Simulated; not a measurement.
# Ir8Cm4, PBE +U: a self-consistent calculation at fixed positions

Program: an electronic-structure code (development build), plane waves with its own PAW datasets. The cell matches entry 1524325 of the Crystallography Open Database, at 0.972 times its volume per atom.

## Input

Lengths are in Å, energies in eV and positions fractional. Keys for the starting density, mixing and convergence are left out.

```yaml
crystal:
  lattice:
    - [0.0, 3.74473306, 3.74473306]
    - [3.74473306, 0.0, 3.74473306]
    - [7.48946611, 7.48946611, 0.0]
  atoms:
    - { symbol: Ir, position: [0.625, 0.625, 0.3125], spin: 1.0 }
    - { symbol: Ir, position: [0.625, 0.625, 0.8125], spin: 1.0 }
    - { symbol: Ir, position: [0.125, 0.625, 0.3125], spin: 1.0 }
    - { symbol: Ir, position: [0.125, 0.625, 0.8125], spin: 1.0 }
    - { symbol: Ir, position: [0.625, 0.625, 0.0625], spin: 1.0 }
    - { symbol: Ir, position: [0.625, 0.625, 0.5625], spin: 1.0 }
    - { symbol: Ir, position: [0.625, 0.125, 0.3125], spin: 1.0 }
    - { symbol: Ir, position: [0.625, 0.125, 0.8125], spin: 1.0 }
    - { symbol: Cm, position: [0.0, 0.0, 0.0], spin: 7.0 }
    - { symbol: Cm, position: [0.0, 0.0, 0.5], spin: 7.0 }
    - { symbol: Cm, position: [0.25, 0.25, 0.125], spin: 7.0 }
    - { symbol: Cm, position: [0.25, 0.25, 0.625], spin: 7.0 }
kpoints:
  mp_grid: { grid: [4, 4, 2], shift: [0.0, 0.0, 0.5] }
magnetization:
  spin_polarized: true
scf:
  occupations: { method: gaussian, width: 0.0757 }
hamiltonian:
  pseudopotentials: { kind: paw }
  xc: pbe
  hubbard:
    projectors: all-electron-ortho-atomic
    sites: [{ species: Cm, l: f, u_eff: 6.08 }]
basis:
  ecutwfc: 420
```

## Result

- Free energy: -160265.0653 eV per cell, -13355.4221 eV per atom (its zero depends on the PAW datasets)
- Energy extrapolated to zero smearing: -160265.0603 eV per cell
- Valence electrons: 208
- k-points at the start of the run: 16 (the crystal's symmetry wasn't imposed)
- Spin: collinear

Electrons near each atom are the smooth valence density's integral over a sphere (radii in Å: Ir 1.40, Cm 1.40). The spheres may overlap, only waves up to 11 Å⁻¹ are summed, and the values aren't ionic charges. The spin moments are the program's own, from other spheres that don't overlap.

| Atom | Electrons | Spin moment, μB |
|---|---|---|
| Ir 1 | 16.26 | -0.09 |
| Ir 2 | 16.26 | -0.09 |
| Ir 3 | 16.26 | -0.09 |
| Ir 4 | 16.26 | -0.09 |
| Ir 5 | 16.26 | -0.08 |
| Ir 6 | 16.26 | -0.08 |
| Ir 7 | 16.26 | -0.09 |
| Ir 8 | 16.26 | -0.09 |
| Cm 9 | 15.51 | 6.94 |
| Cm 10 | 15.51 | 6.94 |
| Cm 11 | 15.51 | 6.94 |
| Cm 12 | 15.51 | 6.94 |

Long-wave Fourier components of the smooth valence density, as its integral over the cell times exp(-iG·r), in electrons:

| h k l | d, Å | Re | Im |
|---|---|---|---|
| 1 0 0 | 4.324 | -11.1 | 11.1 |
| 0 1 0 | 4.324 | -11.1 | 11.1 |
| 1 1 2 | 4.324 | -11.1 | -11.1 |
| 0 0 2 | 4.324 | -11.1 | 11.1 |
| 1 -1 0 | 2.648 | 32.8 | 0.00 |
| 1 2 2 | 2.648 | 32.8 | 0.00 |
| 2 1 2 | 2.648 | 32.8 | 0.00 |
| 1 0 -2 | 2.648 | 32.8 | 0.00 |
| 0 1 -2 | 2.648 | 32.8 | 0.00 |
| 1 1 4 | 2.648 | 32.8 | 0.00 |
| 2 2 2 | 2.258 | 33.1 | -33.1 |
| 2 1 0 | 2.258 | 33.1 | 33.1 |
| 1 2 0 | 2.258 | 33.1 | 33.1 |
| 0 2 2 | 2.258 | 33.1 | 33.1 |

This state isn't known to be the ground state. An open f shell has many self-consistent states, and a run often ends in a higher one.
